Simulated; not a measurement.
# Tb2Pd2K2O6, a composed functional +U: a self-consistent calculation at fixed positions

Program: an electronic-structure code (development build), plane waves with its own PAW datasets. The cell is a known structure type with other elements put in, then strained and with its atoms displaced. It was generated, and needn't be a real material.

## Input

Lengths are in Å, energies in eV and positions fractional. Keys for the starting density, mixing and convergence are left out.

```yaml
crystal:
  lattice:
    - [-0.052514, 3.984802, 0.063729]
    - [6.6761, -2.080388, 0.04476]
    - [1.854534, -0.140434, -7.072482]
  atoms:
    - { symbol: Tb, position: [0.653815, 0.300882, 0.925249] }
    - { symbol: Tb, position: [0.355773, 0.692151, 0.080826] }
    - { symbol: Pd, position: [0.028479, 0.019499, 0.218403] }
    - { symbol: Pd, position: [0.984107, 0.986344, 0.771467] }
    - { symbol: K, position: [0.319018, 0.681676, 0.568647] }
    - { symbol: K, position: [0.645144, 0.266236, 0.456599] }
    - { symbol: O, position: [0.83127, 0.660169, 0.865001] }
    - { symbol: O, position: [0.177053, 0.361747, 0.123594] }
    - { symbol: O, position: [0.481744, 0.97534, 0.795075] }
    - { symbol: O, position: [0.514397, 0.996291, 0.214249] }
    - { symbol: O, position: [0.12398, 0.310139, 0.705964] }
    - { symbol: O, position: [0.852803, 0.701696, 0.269131] }
kpoints:
  mp_grid: { grid: [5, 3, 3], shift: [0.5, 0.0, 0.0] }
magnetization:
  spin_polarized: false
scf:
  occupations: { method: gaussian, width: 0.1883 }
hamiltonian:
  pseudopotentials: { kind: paw }
  xc:
    exchange: { pbe: { weight: 1.0, kappa: 0.766, mu: 0.1518 } }
    correlation: pbe
  hubbard:
    projectors: all-electron-ortho-atomic
    sites:
      - { species: Pd, l: d, u_eff: 3.87 }
      - { species: Tb, l: f, u_eff: 3.14 }
basis:
  ecutwfc: 420
```

## Result

- Free energy: -39963.2661 eV per cell, -3330.2722 eV per atom (its zero depends on the PAW datasets)
- Energy extrapolated to zero smearing: -39963.2632 eV per cell
- Valence electrons: 128
- k-points at the start of the run: 23
- Spin: not polarised

Electrons near each atom are the smooth valence density's integral over a sphere (radii in Å: Tb 1.40, Pd 1.40, K 1.40, O 0.95). The spheres may overlap, only waves up to 11 Å⁻¹ are summed, and the values aren't ionic charges.

| Atom | Electrons |
|---|---|
| Tb 1 | 16.68 |
| Tb 2 | 16.82 |
| Pd 3 | 17.54 |
| Pd 4 | 17.56 |
| K 5 | 7.91 |
| K 6 | 7.89 |
| O 7 | 5.58 |
| O 8 | 5.61 |
| O 9 | 5.66 |
| O 10 | 5.66 |
| O 11 | 5.57 |
| O 12 | 5.57 |

Eigenvalues of the Hubbard occupation matrices (for one spin):

- Tb 1 4f: 0.03 0.04 0.07 1.00 1.00 1.00 1.00
- Tb 2 4f: 0.02 0.03 0.07 0.99 1.00 1.00 1.00
- Pd 3 4d: 0.50 0.95 0.99 0.99 0.99
- Pd 4 4d: 0.49 0.95 0.99 0.99 0.99

Long-wave Fourier components of the smooth valence density, as its integral over the cell times exp(-iG·r), in electrons:

| h k l | d, Å | Re | Im |
|---|---|---|---|
| 0 0 1 | 7.091 | 29.2 | 0.81 |
| 0 1 0 | 6.451 | 17.9 | 0.18 |
| 0 1 1 | 5.477 | 7.38 | 0.90 |
| 0 1 -1 | 4.284 | -10.1 | 1.84 |
| 1 -1 0 | 3.824 | 2.87 | 2.22 |
| 1 0 0 | 3.786 | 5.85 | -1.09 |
| 0 0 2 | 3.545 | -19.2 | -4.48 |
| 1 -1 -1 | 3.521 | -6.01 | 1.12 |
| 0 1 2 | 3.483 | -21.6 | -1.68 |
| 1 0 1 | 3.397 | -11.9 | 2.29 |
| 1 0 -1 | 3.286 | 3.43 | -0.79 |
| 0 2 1 | 3.247 | -13.3 | 1.69 |
| 1 -1 1 | 3.230 | 2.94 | -1.07 |
| 0 2 0 | 3.225 | -4.75 | -2.18 |

This state isn't known to be the ground state.
